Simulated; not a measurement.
# Cu2Sc2O4, r2SCAN: a self-consistent calculation at fixed positions

Program: an electronic-structure code (development build), plane waves with its own PAW datasets. The cell matches entry 4000157 of the Crystallography Open Database, at 1.022 times its volume per atom.

## Input

Lengths are in Å, energies in eV and positions fractional. Keys for the starting density, mixing and convergence are left out.

```yaml
crystal:
  lattice:
    - [3.23974377, 0.0, 0.0]
    - [-1.61987188, 2.80570292, 0.0]
    - [0.0, 0.0, 11.49216075]
  atoms:
    - { symbol: Cu, position: [0.3333, 0.6667, 0.25] }
    - { symbol: Cu, position: [0.6666, 0.3333, 0.75] }
    - { symbol: Sc, position: [0.0, 0.0, 0.0] }
    - { symbol: Sc, position: [0.0, 0.0, 0.5] }
    - { symbol: O, position: [0.3333, 0.6667, 0.08941] }
    - { symbol: O, position: [0.6666, 0.3333, 0.58941] }
    - { symbol: O, position: [0.3333, 0.6667, 0.41059] }
    - { symbol: O, position: [0.6667, 0.3334, 0.91059] }
kpoints:
  mp_grid: { grid: [6, 6, 2], shift: [0.0, 0.0, 0.5] }
magnetization:
  spin_polarized: false
scf:
  occupations: { method: fermi_dirac }
hamiltonian:
  pseudopotentials: { kind: paw }
  xc: r2scan
basis:
  ecutwfc: 500
```

## Result

- Free energy: -19828.3229 eV per cell, -2478.5404 eV per atom (its zero depends on the PAW datasets)
- Energy extrapolated to zero smearing: -19828.3229 eV per cell
- Valence electrons: 84
- k-points at the start of the run: 36
- Spin: not polarised

Electrons near each atom are the smooth valence density's integral over a sphere (radii in Å: Cu 1.40, Sc 1.40, O 0.95). The spheres may overlap, only waves up to 11 Å⁻¹ are summed, and the values aren't ionic charges.

| Atom | Electrons |
|---|---|
| Cu 1 | 18.92 |
| Cu 2 | 18.92 |
| Sc 3 | 9.85 |
| Sc 4 | 9.85 |
| O 5 | 5.80 |
| O 6 | 5.80 |
| O 7 | 5.80 |
| O 8 | 5.80 |

Long-wave Fourier components of the smooth valence density, as its integral over the cell times exp(-iG·r), in electrons:

| h k l | d, Å | Re | Im |
|---|---|---|---|
| 0 0 2 | 5.746 | -7.11 | 0.00 |
| 0 0 4 | 2.873 | 29.8 | 0.00 |
| 0 1 0 | 2.806 | -11.0 | 0.00 |
| 1 0 0 | 2.806 | -11.0 | -0.01 |
| 1 -1 0 | 2.806 | -11.0 | -0.01 |
| 0 1 1 | 2.726 | 31.8 | 0.00 |
| 0 1 -1 | 2.726 | -31.8 | 0.00 |
| 1 0 1 | 2.726 | -31.8 | -0.01 |
| 1 0 -1 | 2.726 | 31.8 | 0.01 |
| 1 -1 1 | 2.726 | 31.8 | 0.01 |
| 1 -1 -1 | 2.726 | -31.8 | -0.01 |
| 0 1 2 | 2.521 | 20.6 | 0.00 |
| 0 1 -2 | 2.521 | 20.6 | 0.00 |
| 1 0 2 | 2.521 | 20.6 | 0.01 |

This state isn't known to be the ground state.
